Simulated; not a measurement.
# SrN2C, r2SCAN: a self-consistent calculation at fixed positions

Program: an electronic-structure code (development build), plane waves with its own PAW datasets. The cell matches entry 2204347 of the Crystallography Open Database, at 0.984 times its volume per atom.

## Input

Lengths are in Å, energies in eV and positions fractional. Keys for the starting density, mixing and convergence are left out.

```yaml
crystal:
  lattice:
    - [1.976021, 3.422567, 0.0]
    - [-1.976021, 3.422567, 0.0]
    - [-1.976021, 1.140852, 4.982655]
  atoms:
    - { symbol: Sr, position: [0.5, 0.0, 0.5001] }
    - { symbol: "N", position: [0.082, 0.836, 0.246] }
    - { symbol: "N", position: [0.918, 0.164, 0.754] }
    - { symbol: C, position: [0.0, 0.0, 0.0] }
kpoints:
  mp_grid: { grid: [5, 6, 4], shift: [0.0, 0.0, 0.0] }
magnetization:
  spin_polarized: false
scf:
  occupations: { method: gaussian, width: 0.0106 }
  lower_state_search: "off"
hamiltonian:
  pseudopotentials: { kind: paw }
  xc: r2scan
basis:
  ecutwfc: 500
```

## Result

- Free energy: -4580.3331 eV per cell, -1145.0833 eV per atom (its zero depends on the PAW datasets)
- Energy extrapolated to zero smearing: -4580.3331 eV per cell
- Valence electrons: 24
- k-points at the start of the run: 62
- Spin: not polarised

Electrons near each atom are the smooth valence density's integral over a sphere (radii in Å: Sr 1.40, N 1.02, C 1.06). The spheres may overlap, only waves up to 11 Å⁻¹ are summed, and the values aren't ionic charges.

| Atom | Electrons |
|---|---|
| Sr 1 | 8.06 |
| N 2 | 5.38 |
| N 3 | 5.38 |
| C 4 | 5.27 |

Long-wave Fourier components of the smooth valence density, as the integral over the cell of the density times exp(-iG·r), in electrons:

| h k l | d, Å | Re | Im |
|---|---|---|---|
| 0 0 1 | 4.983 | -3.89 | 0.00 |
| 0 1 1 | 3.336 | 3.78 | 0.00 |
| 1 0 0 | 3.336 | 3.78 | 0.00 |
| 1 1 0 | 3.336 | 3.78 | 0.00 |
| 0 1 0 | 3.112 | 10.8 | 0.00 |
| 1 0 -1 | 3.112 | 10.8 | 0.00 |
| 1 1 1 | 3.112 | 10.8 | 0.00 |
| 1 0 1 | 2.524 | 2.59 | 0.00 |
| 1 1 -1 | 2.524 | 2.59 | 0.00 |
| 0 1 2 | 2.524 | 2.59 | 0.00 |
| 0 0 2 | 2.491 | -0.61 | 0.00 |
| 0 1 -1 | 2.252 | -6.01 | 0.00 |
| 1 0 -2 | 2.252 | -6.01 | 0.00 |
| 1 1 2 | 2.252 | -6.01 | 0.00 |

This state isn't known to be the ground state.
